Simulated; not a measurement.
# O2Sb4Zn4Mn4, PBE +U: a self-consistent calculation at fixed positions

Program: an electronic-structure code (development build), plane waves with its own PAW datasets. The cell is a known structure type with other elements put in, at an estimated volume. It was generated, and needn't be a real material.

## Input

Lengths are in Å, energies in eV and positions fractional. Keys for the starting density, mixing and convergence are left out.

```yaml
crystal:
  lattice:
    - [4.20898853, 0.0, 0.0]
    - [-2.10449427, 3.64509194, 0.0]
    - [0.0, 0.0, 17.90830919]
  atoms:
    - { symbol: O, position: [0.3333, 0.6667, 0.75] }
    - { symbol: O, position: [0.6666, 0.3333, 0.25] }
    - { symbol: Sb, position: [0.3333, 0.6667, 0.3873] }
    - { symbol: Sb, position: [0.6666, 0.3333, 0.8873] }
    - { symbol: Sb, position: [0.3333, 0.6667, 0.1127] }
    - { symbol: Sb, position: [0.6667, 0.3334, 0.6127] }
    - { symbol: Zn, position: [0.0, 0.0, 0.25] }
    - { symbol: Zn, position: [0.0, 0.0, 0.75] }
    - { symbol: Zn, position: [0.0, 0.0, 0.0] }
    - { symbol: Zn, position: [0.0, 0.0, 0.5] }
    - { symbol: Mn, position: [0.3333, 0.6667, 0.6495] }
    - { symbol: Mn, position: [0.6666, 0.3333, 0.1495] }
    - { symbol: Mn, position: [0.3333, 0.6667, 0.8505] }
    - { symbol: Mn, position: [0.6667, 0.3334, 0.3505] }
kpoints:
  mp_grid: { grid: [5, 5, 1], shift: [0.0, 0.0, 0.5] }
magnetization:
  spin_polarized: true
scf:
  occupations: { method: fermi_dirac }
hamiltonian:
  pseudopotentials: { kind: paw }
  xc: pbe
  hubbard:
    projectors: all-electron-ortho-atomic
    sites:
      - { species: Mn, l: d, u_eff: 1.95 }
      - { species: O, l: p, u_eff: 3.04 }
basis:
  ecutwfc: 420
```

## Result

- Free energy: -55931.7652 eV per cell, -3995.1261 eV per atom (its zero depends on the PAW datasets)
- Energy extrapolated to zero smearing: -55931.6605 eV per cell
- Valence electrons: 180
- k-points at the start of the run: 13
- Spin: collinear
- Total spin moment of the cell: about 0.0 μB

Electrons near each atom are the smooth valence density's integral over a sphere (radii in Å: O 0.95, Sb 1.40, Zn 1.40, Mn 1.40). The spheres may overlap, only waves up to 11 Å⁻¹ are summed, and the values aren't ionic charges. The spin moments are the program's own, from other spheres that don't overlap.

| Atom | Electrons | Spin moment, μB |
|---|---|---|
| O 1 | 5.79 | 0.00 |
| O 2 | 5.79 | 0.00 |
| Sb 3 | 13.30 | 0.08 |
| Sb 4 | 13.30 | 0.08 |
| Sb 5 | 13.30 | -0.08 |
| Sb 6 | 13.30 | -0.08 |
| Zn 7 | 10.87 | 0.00 |
| Zn 8 | 10.87 | 0.00 |
| Zn 9 | 10.86 | 0.00 |
| Zn 10 | 10.86 | 0.00 |
| Mn 11 | 14.86 | 3.14 |
| Mn 12 | 14.86 | 3.14 |
| Mn 13 | 14.86 | -3.14 |
| Mn 14 | 14.86 | -3.14 |

Long-wave Fourier components of the smooth valence density, as its integral over the cell times exp(-iG·r), in electrons:

| h k l | d, Å | Re | Im |
|---|---|---|---|
| 0 0 2 | 8.954 | -20.3 | 0.00 |
| 0 0 4 | 4.477 | -34.1 | 0.00 |
| 0 1 0 | 3.645 | -11.5 | 0.01 |
| 1 -1 0 | 3.645 | -11.5 | -0.02 |
| 1 0 0 | 3.645 | -11.5 | -0.01 |
| 0 1 1 | 3.572 | -17.4 | 0.00 |
| 0 1 -1 | 3.572 | 17.4 | -0.01 |
| 1 -1 1 | 3.572 | -17.4 | -0.01 |
| 1 -1 -1 | 3.572 | 17.4 | 0.01 |
| 1 0 1 | 3.572 | 17.4 | 0.00 |
| 1 0 -1 | 3.572 | -17.4 | -0.01 |
| 0 1 2 | 3.376 | 8.48 | 0.00 |
| 0 1 -2 | 3.376 | 8.48 | 0.00 |
| 1 -1 2 | 3.376 | 8.48 | 0.00 |

This state isn't known to be the ground state.
